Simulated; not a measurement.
# Ni4H4In4Ce4, r2SCAN +U: a self-consistent calculation at fixed positions

Program: an electronic-structure code (development build), plane waves with its own PAW datasets. The cell is a known structure type with other elements put in, at an estimated volume. It was generated, and needn't be a real material.

## Input

Lengths are in Å, energies in eV and positions fractional. Keys for the starting density, mixing and convergence are left out.

```yaml
crystal:
  lattice:
    - [7.328451, 0.0, 0.0]
    - [0.0, 8.551547, 0.0]
    - [0.0, 0.0, 4.452961]
  atoms:
    - { symbol: Ni, position: [0.7868, 0.8999, 0.233] }
    - { symbol: Ni, position: [0.2132, 0.1001, 0.733] }
    - { symbol: Ni, position: [0.7132, 0.3999, 0.733] }
    - { symbol: Ni, position: [0.2868, 0.6001, 0.233] }
    - { symbol: H, position: [0.4325, 0.0757, 0.768] }
    - { symbol: H, position: [0.5675, 0.9243, 0.268] }
    - { symbol: H, position: [0.0675, 0.5757, 0.268] }
    - { symbol: H, position: [0.9325, 0.4243, 0.768] }
    - { symbol: In, position: [0.6729, 0.5753, 0.259] }
    - { symbol: In, position: [0.3271, 0.4247, 0.759] }
    - { symbol: In, position: [0.8271, 0.0753, 0.759] }
    - { symbol: In, position: [0.1729, 0.9247, 0.259] }
    - { symbol: Ce, position: [0.01, 0.3063, 0.211] }
    - { symbol: Ce, position: [0.99, 0.6937, 0.711] }
    - { symbol: Ce, position: [0.49, 0.8063, 0.711] }
    - { symbol: Ce, position: [0.51, 0.1937, 0.211] }
kpoints:
  mp_grid: { grid: [3, 2, 4], shift: [0.5, 0.5, 0.5] }
magnetization:
  spin_polarized: false
scf:
  occupations: { method: fermi_dirac, width: 0.0165 }
hamiltonian:
  pseudopotentials: { kind: paw }
  xc: r2scan
  hubbard:
    projectors: all-electron-ortho-atomic
    sites:
      - { species: Ce, l: f, u_eff: 4.94 }
      - { species: Ni, l: d, u_eff: 6.47 }
basis:
  ecutwfc: 500
```

## Result

- Free energy: -72238.5614 eV per cell, -4514.9101 eV per atom (its zero depends on the PAW datasets)
- Energy extrapolated to zero smearing: -72238.5536 eV per cell
- Valence electrons: 176
- k-points at the start of the run: 4
- Spin: not polarised

Electrons near each atom are the smooth valence density's integral over a sphere (radii in Å: Ni 1.38, H 0.66, In 1.40, Ce 1.40). The spheres may overlap, only waves up to 11 Å⁻¹ are summed, and the values aren't ionic charges.

| Atom | Electrons |
|---|---|
| Ni 1 | 17.76 |
| Ni 2 | 17.76 |
| Ni 3 | 17.76 |
| Ni 4 | 17.76 |
| H 5 | 0.70 |
| H 6 | 0.70 |
| H 7 | 0.70 |
| H 8 | 0.70 |
| In 9 | 11.56 |
| In 10 | 11.56 |
| In 11 | 11.56 |
| In 12 | 11.56 |
| Ce 13 | 9.23 |
| Ce 14 | 9.23 |
| Ce 15 | 9.23 |
| Ce 16 | 9.23 |

Eigenvalues of the Hubbard occupation matrices (for one spin):

- Ni 1 3d: 0.80 0.92 0.93 0.94 0.95
- Ni 2 3d: 0.80 0.92 0.93 0.94 0.95
- Ni 3 3d: 0.80 0.92 0.93 0.94 0.95
- Ni 4 3d: 0.80 0.92 0.93 0.94 0.95
- Ce 13 4f: 0.01 0.01 0.01 0.01 0.01 0.01 0.40
- Ce 14 4f: 0.01 0.01 0.01 0.01 0.01 0.01 0.40
- Ce 15 4f: 0.01 0.01 0.01 0.01 0.01 0.01 0.40
- Ce 16 4f: 0.01 0.01 0.01 0.01 0.01 0.01 0.40

Long-wave Fourier components of the smooth valence density, as its integral over the cell times exp(-iG·r), in electrons:

| h k l | d, Å | Re | Im |
|---|---|---|---|
| 1 1 0 | 5.565 | 15.4 | 0.00 |
| 1 -1 0 | 5.565 | 15.4 | 0.00 |
| 0 2 0 | 4.276 | 22.4 | 0.00 |
| 0 1 1 | 3.950 | 30.5 | -3.32 |
| 0 1 -1 | 3.950 | -30.5 | -3.32 |
| 1 2 0 | 3.693 | -30.2 | 0.00 |
| 1 -2 0 | 3.693 | 30.2 | 0.00 |
| 2 0 0 | 3.664 | -47.8 | 0.00 |
| 1 1 1 | 3.477 | 20.6 | 6.45 |
| 1 1 -1 | 3.477 | -20.6 | 6.45 |
| 1 -1 1 | 3.477 | 20.6 | 6.45 |
| 1 -1 -1 | 3.477 | -20.6 | 6.45 |
| 2 1 0 | 3.368 | -4.20 | 0.00 |
| 2 -1 0 | 3.368 | 4.20 | 0.00 |

This state isn't known to be the ground state.
